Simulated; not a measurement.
# K4HgP2, a composed functional: a self-consistent calculation at fixed positions

Program: an electronic-structure code (development build), plane waves with its own PAW datasets. The cell matches entry 7222949 of the Crystallography Open Database, at 1.006 times its volume per atom.

## Input

Lengths are in Å, energies in eV and positions fractional. Keys for the starting density, mixing and convergence are left out.

```yaml
crystal:
  lattice:
    - [2.840859, 4.920513, 0.0]
    - [-2.840859, 4.920513, 0.0]
    - [0.0, -3.280338, 9.009326]
  atoms:
    - { symbol: K, position: [0.3891, 0.3891, 0.1673] }
    - { symbol: K, position: [0.6109, 0.6109, 0.8327] }
    - { symbol: Hg, position: [0.0, 0.0, 0.0] }
    - { symbol: P, position: [0.0883, 0.0883, 0.2649] }
    - { symbol: P, position: [0.9117, 0.9117, 0.7351] }
    - { symbol: K, position: [0.208, 0.208, 0.624] }
    - { symbol: K, position: [0.792, 0.792, 0.376] }
kpoints:
  mp_grid: { grid: [4, 4, 2], shift: [0.5, 0.5, 0.5] }
magnetization:
  spin_polarized: false
scf:
  occupations: { method: fermi_dirac }
  lower_state_search: "off"
hamiltonian:
  pseudopotentials: { kind: paw }
  xc: { exchange: r2scan, correlation: pbesol }
basis:
  ecutwfc: 500
```

## Result

- Free energy: -21552.1827 eV per cell, -3078.8832 eV per atom (its zero depends on the PAW datasets)
- Energy extrapolated to zero smearing: -21552.1827 eV per cell
- Valence electrons: 66
- k-points at the start of the run: 10
- Spin: not polarised

Electrons near each atom are the smooth valence density's integral over a sphere (radii in Å: K 1.40, Hg 1.40, P 1.39). The spheres may overlap, only waves up to 11 Å⁻¹ are summed, and the values aren't ionic charges.

| Atom | Electrons |
|---|---|
| K 1 | 7.84 |
| K 2 | 7.84 |
| Hg 3 | 18.76 |
| P 4 | 4.44 |
| P 5 | 4.44 |
| K 6 | 7.84 |
| K 7 | 7.84 |

Long-wave Fourier components of the smooth valence density, as its integral over the cell times exp(-iG·r), in electrons:

| h k l | d, Å | Re | Im |
|---|---|---|---|
| 0 0 1 | 9.009 | 14.4 | 0.00 |
| 0 1 0 | 4.841 | 15.9 | 0.00 |
| 1 1 -1 | 4.841 | 15.9 | 0.00 |
| 1 0 0 | 4.841 | 15.9 | 0.00 |
| 0 1 -1 | 4.624 | 10.1 | 0.00 |
| 1 1 0 | 4.624 | 10.1 | 0.00 |
| 1 0 -1 | 4.624 | 10.1 | 0.00 |
| 0 0 2 | 4.505 | 2.28 | 0.00 |
| 0 1 1 | 3.978 | 5.88 | 0.00 |
| 1 0 1 | 3.978 | 5.88 | 0.00 |
| 1 1 -2 | 3.978 | 5.88 | 0.00 |
| 1 1 1 | 3.639 | 31.8 | 0.00 |
| 0 1 -2 | 3.639 | 31.8 | 0.00 |
| 1 0 -2 | 3.639 | 31.8 | 0.00 |

This state isn't known to be the ground state.
